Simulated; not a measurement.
# Zr2Ga2Ni4, r2SCAN: a self-consistent calculation at fixed positions

Program: an electronic-structure code (development build), plane waves with its own PAW datasets. The cell is strained, with displaced atoms. It was generated, and needn't be a real material.

## Input

Lengths are in Å, energies in eV and positions fractional. Keys for the starting density, mixing and convergence are left out.

```yaml
crystal:
  lattice:
    - [-3.120847, 6.176193, 3.109721]
    - [3.085968, -0.01403, 3.102901]
    - [3.090713, 3.082417, -0.018775]
  atoms:
    - { symbol: Zr, position: [0.256716, 0.682808, 0.489818] }
    - { symbol: Zr, position: [0.730197, 0.252565, 0.524659] }
    - { symbol: Ga, position: [0.962851, 0.957549, 0.063149] }
    - { symbol: Ga, position: [0.502091, 0.549413, 0.911491] }
    - { symbol: Ni, position: [0.145395, 0.393148, 0.204521] }
    - { symbol: Ni, position: [0.63955, 0.944004, 0.263757] }
    - { symbol: Ni, position: [0.367841, 0.091741, 0.732868] }
    - { symbol: Ni, position: [0.860755, 0.622618, 0.733369] }
kpoints:
  mp_grid: { grid: [3, 5, 5], shift: [0.5, 0.5, 0.0] }
magnetization:
  spin_polarized: false
scf:
  occupations: { method: fermi_dirac }
  lower_state_search: "off"
hamiltonian:
  pseudopotentials: { kind: paw }
  xc: r2scan
basis:
  ecutwfc: 500
```

## Result

- Free energy: -39354.7757 eV per cell, -4919.3470 eV per atom (its zero depends on the PAW datasets)
- Energy extrapolated to zero smearing: -39354.6924 eV per cell
- Valence electrons: 122
- k-points at the start of the run: 38
- Spin: not polarised

Electrons near each atom are the smooth valence density's integral over a sphere (radii in Å: Zr 1.40, Ga 1.40, Ni 1.38). The spheres may overlap, only waves up to 11 Å⁻¹ are summed, and the values aren't ionic charges.

| Atom | Electrons |
|---|---|
| Zr 1 | 10.10 |
| Zr 2 | 10.19 |
| Ga 3 | 12.23 |
| Ga 4 | 12.38 |
| Ni 5 | 17.72 |
| Ni 6 | 18.01 |
| Ni 7 | 17.82 |
| Ni 8 | 17.79 |

Long-wave Fourier components of the smooth valence density, as the integral over the cell of the density times exp(-iG·r), in electrons:

| h k l | d, Å | Re | Im |
|---|---|---|---|
| 1 0 0 | 7.174 | -3.12 | 2.99 |
| 0 1 0 | 3.750 | 1.10 | 3.24 |
| 1 0 1 | 3.732 | 4.07 | -11.0 |
| 0 1 1 | 3.723 | -5.86 | -7.27 |
| 0 0 1 | 3.589 | 3.28 | 2.57 |
| 2 0 0 | 3.587 | -5.52 | 3.50 |
| 1 -1 0 | 3.582 | 0.05 | 4.15 |
| 1 1 1 | 3.560 | 22.2 | -0.80 |
| 1 1 0 | 3.114 | -24.1 | 9.89 |
| 1 -1 -1 | 3.097 | -24.4 | 2.10 |
| 2 0 1 | 3.089 | -24.7 | 2.48 |
| 1 0 -1 | 2.859 | 5.24 | 6.03 |
| 2 -1 0 | 2.844 | 10.8 | -2.00 |
| 2 1 1 | 2.834 | -5.63 | 6.79 |

This state isn't known to be the ground state. Spin polarisation was switched off, and a magnetic state may lie much lower.
